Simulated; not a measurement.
# Ce4Ag2, a composed functional +U: a self-consistent calculation at fixed positions

Program: an electronic-structure code (development build), plane waves with its own PAW datasets. The cell is a known structure type with other elements put in, then strained and with its atoms displaced. It was generated, and needn't be a real material.

## Input

Lengths are in Å, energies in eV and positions fractional. Keys for the starting density, mixing and convergence are left out.

```yaml
crystal:
  lattice:
    - [0.001699, 0.005794, 5.887452]
    - [3.838723, -3.835855, 2.941066]
    - [3.837374, 3.836205, -2.938859]
  atoms:
    - { symbol: Ce, position: [0.645898, 0.501827, 0.793359] }
    - { symbol: Ce, position: [0.190425, 0.196348, 0.503878] }
    - { symbol: Ce, position: [0.298239, 0.505589, 0.13847] }
    - { symbol: Ce, position: [0.791318, 0.869655, 0.501131] }
    - { symbol: Ag, position: [0.309909, 0.969868, 0.046116] }
    - { symbol: Ag, position: [0.719199, 0.032057, 0.981061] }
kpoints:
  mp_grid: { grid: [4, 4, 4], shift: [0.0, 0.5, 0.5] }
magnetization:
  spin_polarized: false
scf:
  occupations: { method: fermi_dirac }
hamiltonian:
  pseudopotentials: { kind: paw }
  xc: { exchange: r2scan, correlation: pbe }
  hubbard:
    projectors: all-electron-ortho-atomic
    sites: [{ species: Ce, l: f, u: 5.06, j: 0.5 }]
basis:
  ecutwfc: 500
```

## Result

- Free energy: -41554.8212 eV per cell, -6925.8035 eV per atom (its zero depends on the PAW datasets)
- Energy extrapolated to zero smearing: -41554.5684 eV per cell
- Valence electrons: 86
- k-points at the start of the run: 32
- Spin: not polarised

Electrons near each atom are the smooth valence density's integral over a sphere (radii in Å: Ce 1.40, Ag 1.40). The spheres may overlap, only waves up to 11 Å⁻¹ are summed, and the values aren't ionic charges.

| Atom | Electrons |
|---|---|
| Ce 1 | 9.27 |
| Ce 2 | 9.30 |
| Ce 3 | 9.27 |
| Ce 4 | 9.32 |
| Ag 5 | 18.21 |
| Ag 6 | 18.19 |

Eigenvalues of the Hubbard occupation matrices (for one spin):

- Ce 1 4f: 0.00 0.00 0.01 0.01 0.01 0.01 0.36
- Ce 2 4f: 0.00 0.01 0.01 0.01 0.01 0.02 0.34
- Ce 3 4f: 0.00 0.01 0.01 0.01 0.01 0.01 0.37
- Ce 4 4f: 0.00 0.01 0.01 0.01 0.01 0.02 0.35

Long-wave Fourier components of the smooth valence density, as its integral over the cell times exp(-iG·r), in electrons:

| h k l | d, Å | Re | Im |
|---|---|---|---|
| 0 0 1 | 5.429 | 23.0 | -0.79 |
| 0 1 0 | 5.428 | 24.0 | -1.65 |
| 1 0 0 | 4.676 | -11.2 | -0.17 |
| 1 1 0 | 4.673 | -5.66 | 2.92 |
| 1 0 -1 | 4.670 | 1.37 | -0.69 |
| 1 1 -1 | 4.668 | 4.96 | -0.86 |
| 0 1 -1 | 3.839 | 14.5 | 4.90 |
| 0 1 1 | 3.838 | 17.2 | -2.36 |
| 1 0 1 | 2.969 | -22.2 | -1.28 |
| 1 -1 0 | 2.968 | 0.33 | 3.94 |
| 1 1 1 | 2.967 | 6.55 | 3.42 |
| 1 -1 -1 | 2.966 | -19.9 | -2.20 |
| 1 2 0 | 2.965 | -9.51 | 2.14 |
| 1 2 -1 | 2.964 | 20.5 | -3.40 |

This state isn't known to be the ground state.
